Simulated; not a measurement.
# Lu2Si2Al, RPBE: a self-consistent calculation at fixed positions

Program: an electronic-structure code (development build), plane waves with its own PAW datasets. The cell is strained, with displaced atoms. It was generated, and needn't be a real material.

## Input

Lengths are in Å, energies in eV and positions fractional. Keys for the starting density, mixing and convergence are left out.

```yaml
crystal:
  lattice:
    - [-0.021044, -0.001594, 3.991869]
    - [4.135909, -2.838005, 1.97493]
    - [4.155425, 2.835733, -2.019195]
  atoms:
    - { symbol: Lu, position: [0.514804, 0.703365, 0.718888] }
    - { symbol: Lu, position: [0.497708, 0.291677, 0.291814] }
    - { symbol: Si, position: [0.815394, 0.710178, 0.313198] }
    - { symbol: Si, position: [0.226023, 0.284842, 0.705805] }
    - { symbol: Al, position: [0.997412, 0.00532, 0.004419] }
kpoints:
  mp_grid: { grid: [6, 4, 4], shift: [0.5, 0.5, 0.0] }
magnetization:
  spin_polarized: false
scf:
  occupations: { method: fermi_dirac }
  lower_state_search: "off"
hamiltonian:
  pseudopotentials: { kind: paw }
  xc: rpbe
basis:
  ecutwfc: 420
```

## Result

- Free energy: -31310.8659 eV per cell, -6262.1732 eV per atom (its zero depends on the PAW datasets)
- Energy extrapolated to zero smearing: -31310.8309 eV per cell
- Valence electrons: 61
- k-points at the start of the run: 48
- Spin: not polarised

Electrons near each atom are the smooth valence density's integral over a sphere (radii in Å: Lu 1.40, Si 1.40, Al 1.40). The spheres may overlap, only waves up to 11 Å⁻¹ are summed, and the values aren't ionic charges.

| Atom | Electrons |
|---|---|
| Lu 1 | 22.98 |
| Lu 2 | 22.97 |
| Si 3 | 3.61 |
| Si 4 | 3.63 |
| Al 5 | 2.20 |

Long-wave Fourier components of the smooth valence density, as its integral over the cell times exp(-iG·r), in electrons:

| h k l | d, Å | Re | Im |
|---|---|---|---|
| 0 1 0 | 4.683 | -11.1 | -0.25 |
| 0 0 1 | 4.680 | -9.58 | 0.37 |
| 0 1 1 | 4.146 | -29.7 | 0.37 |
| 1 0 -1 | 3.612 | 8.14 | 0.24 |
| 1 1 0 | 3.582 | 5.99 | 0.18 |
| 1 1 -1 | 3.266 | -34.5 | -0.39 |
| 1 0 0 | 3.263 | -34.4 | 1.33 |
| 0 1 -1 | 2.836 | 31.9 | 1.50 |
| 1 0 -2 | 2.576 | 27.7 | 0.76 |
| 1 -1 -1 | 2.575 | 26.7 | -0.57 |
| 1 2 0 | 2.555 | 27.5 | -0.25 |
| 1 1 1 | 2.553 | 28.3 | -1.68 |
| 0 2 1 | 2.485 | 21.3 | -0.06 |
| 0 1 2 | 2.484 | 19.9 | -1.01 |

This state isn't known to be the ground state.
